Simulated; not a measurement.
# O2La2S, BLYP: a self-consistent calculation at fixed positions

Program: an electronic-structure code (development build), plane waves with its own PAW datasets. The cell is strained, with displaced atoms. It was generated, and needn't be a real material.

## Input

Lengths are in Å, energies in eV and positions fractional. Keys for the starting density, mixing and convergence are left out.

```yaml
crystal:
  lattice:
    - [3.940644, 0.012999, 0.030806]
    - [-1.959064, 3.453474, -0.01852]
    - [0.052793, -0.006169, 6.752408]
  atoms:
    - { symbol: O, position: [0.735439, 0.360792, 0.613356] }
    - { symbol: O, position: [0.323068, 0.670508, 0.390095] }
    - { symbol: La, position: [0.681387, 0.350319, 0.276494] }
    - { symbol: La, position: [0.344916, 0.664395, 0.715496] }
    - { symbol: S, position: [0.997536, 0.999429, 0.017338] }
kpoints:
  mp_grid: { grid: [5, 5, 3], shift: [0.5, 0.0, 0.5] }
magnetization:
  spin_polarized: false
scf:
  occupations: { method: fermi_dirac }
  lower_state_search: "off"
hamiltonian:
  pseudopotentials: { kind: paw }
  xc: blyp
basis:
  ecutwfc: 420
```

## Result

- Free energy: -14593.7736 eV per cell, -2918.7547 eV per atom (its zero depends on the PAW datasets)
- Energy extrapolated to zero smearing: -14593.7736 eV per cell
- Valence electrons: 40
- k-points at the start of the run: 38
- Spin: not polarised

Electrons near each atom are the smooth valence density's integral over a sphere (radii in Å: O 0.95, La 1.40, S 1.32). The spheres may overlap, only waves up to 11 Å⁻¹ are summed, and the values aren't ionic charges.

| Atom | Electrons |
|---|---|
| O 1 | 5.76 |
| O 2 | 5.76 |
| La 3 | 8.36 |
| La 4 | 8.40 |
| S 5 | 5.51 |

Long-wave Fourier components of the smooth valence density, as the integral over the cell of the density times exp(-iG·r), in electrons:

| h k l | d, Å | Re | Im |
|---|---|---|---|
| 0 0 1 | 6.752 | -6.90 | -0.58 |
| 0 1 0 | 3.460 | -7.81 | 0.84 |
| 1 0 0 | 3.434 | -4.27 | 0.97 |
| 1 -1 0 | 3.414 | -7.59 | 0.76 |
| 0 0 2 | 3.376 | -4.21 | -1.20 |
| 0 1 -1 | 3.082 | 9.82 | -0.14 |
| 0 1 1 | 3.077 | 5.76 | -1.17 |
| 1 0 1 | 3.076 | 7.17 | -0.01 |
| 1 -1 1 | 3.065 | 5.35 | -1.10 |
| 1 0 -1 | 3.045 | 4.11 | -0.29 |
| 1 -1 -1 | 3.029 | 10.8 | -0.14 |
| 1 0 2 | 2.423 | 9.20 | -1.81 |
| 0 1 -2 | 2.419 | 8.24 | -0.14 |
| 1 -1 2 | 2.418 | -1.01 | 0.42 |

This state isn't known to be the ground state.
